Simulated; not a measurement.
# BrHgN3O6, r2SCAN: a self-consistent calculation at fixed positions

Program: an electronic-structure code (development build), plane waves with its own PAW datasets. The cell is a known structure type with other elements put in, at an estimated volume. It was generated, and needn't be a real material.

## Input

Lengths are in Å, energies in eV and positions fractional. Keys for the starting density, mixing and convergence are left out.

```yaml
crystal:
  lattice:
    - [5.397252, 0.0, 0.0]
    - [0.0, 5.397252, 0.0]
    - [0.0, 0.0, 5.397252]
  atoms:
    - { symbol: Br, position: [0.0, 0.0, 0.0] }
    - { symbol: Hg, position: [0.5, 0.5, 0.5] }
    - { symbol: "N", position: [0.0, 0.5, 0.5] }
    - { symbol: "N", position: [0.5, 0.0, 0.5] }
    - { symbol: "N", position: [0.5, 0.5, 0.0] }
    - { symbol: O, position: [0.0, 0.24, 0.5] }
    - { symbol: O, position: [0.0, 0.76, 0.5] }
    - { symbol: O, position: [0.5, 0.0, 0.24] }
    - { symbol: O, position: [0.5, 0.0, 0.76] }
    - { symbol: O, position: [0.24, 0.5, 0.0] }
    - { symbol: O, position: [0.76, 0.5, 0.0] }
kpoints:
  mp_grid: { grid: [4, 4, 4], shift: [0.5, 0.5, 0.5] }
magnetization:
  spin_polarized: false
scf:
  occupations: { method: fermi_dirac }
  lower_state_search: "off"
hamiltonian:
  pseudopotentials: { kind: paw }
  xc: r2scan
total_charge: -1
basis:
  ecutwfc: 500
```

## Result

- Free energy: -21153.1215 eV per cell, -1923.0110 eV per atom (its zero depends on the PAW datasets)
- Energy extrapolated to zero smearing: -21152.9343 eV per cell
- Valence electrons: 79
- k-points at the start of the run: 4
- Spin: not polarised

Electrons near each atom are the smooth valence density's integral over a sphere (radii in Å: Br 1.40, Hg 1.40, N 1.02, O 0.95). The spheres may overlap, only waves up to 11 Å⁻¹ are summed, and the values aren't ionic charges.

| Atom | Electrons |
|---|---|
| Br 1 | 5.99 |
| Hg 2 | 18.54 |
| N 3 | 5.08 |
| N 4 | 5.08 |
| N 5 | 5.08 |
| O 6 | 5.54 |
| O 7 | 5.54 |
| O 8 | 5.54 |
| O 9 | 5.54 |
| O 10 | 5.54 |
| O 11 | 5.54 |

Long-wave Fourier components of the smooth valence density, as its integral over the cell times exp(-iG·r), in electrons:

| h k l | d, Å | Re | Im |
|---|---|---|---|
| 0 0 1 | 5.397 | -15.1 | 0.00 |
| 0 1 0 | 5.397 | -15.1 | 0.00 |
| 1 0 0 | 5.397 | -15.1 | 0.00 |
| 0 1 1 | 3.816 | 5.51 | 0.00 |
| 0 1 -1 | 3.816 | 5.51 | 0.00 |
| 1 0 1 | 3.816 | 5.51 | 0.00 |
| 1 0 -1 | 3.816 | 5.51 | 0.00 |
| 1 1 0 | 3.816 | 5.51 | 0.00 |
| 1 -1 0 | 3.816 | 5.51 | 0.00 |
| 1 1 1 | 3.116 | -1.95 | 0.00 |
| 1 1 -1 | 3.116 | -1.95 | 0.00 |
| 1 -1 1 | 3.116 | -1.95 | 0.00 |
| 1 -1 -1 | 3.116 | -1.95 | 0.00 |
| 0 0 2 | 2.699 | 29.8 | 0.00 |

This state isn't known to be the ground state.
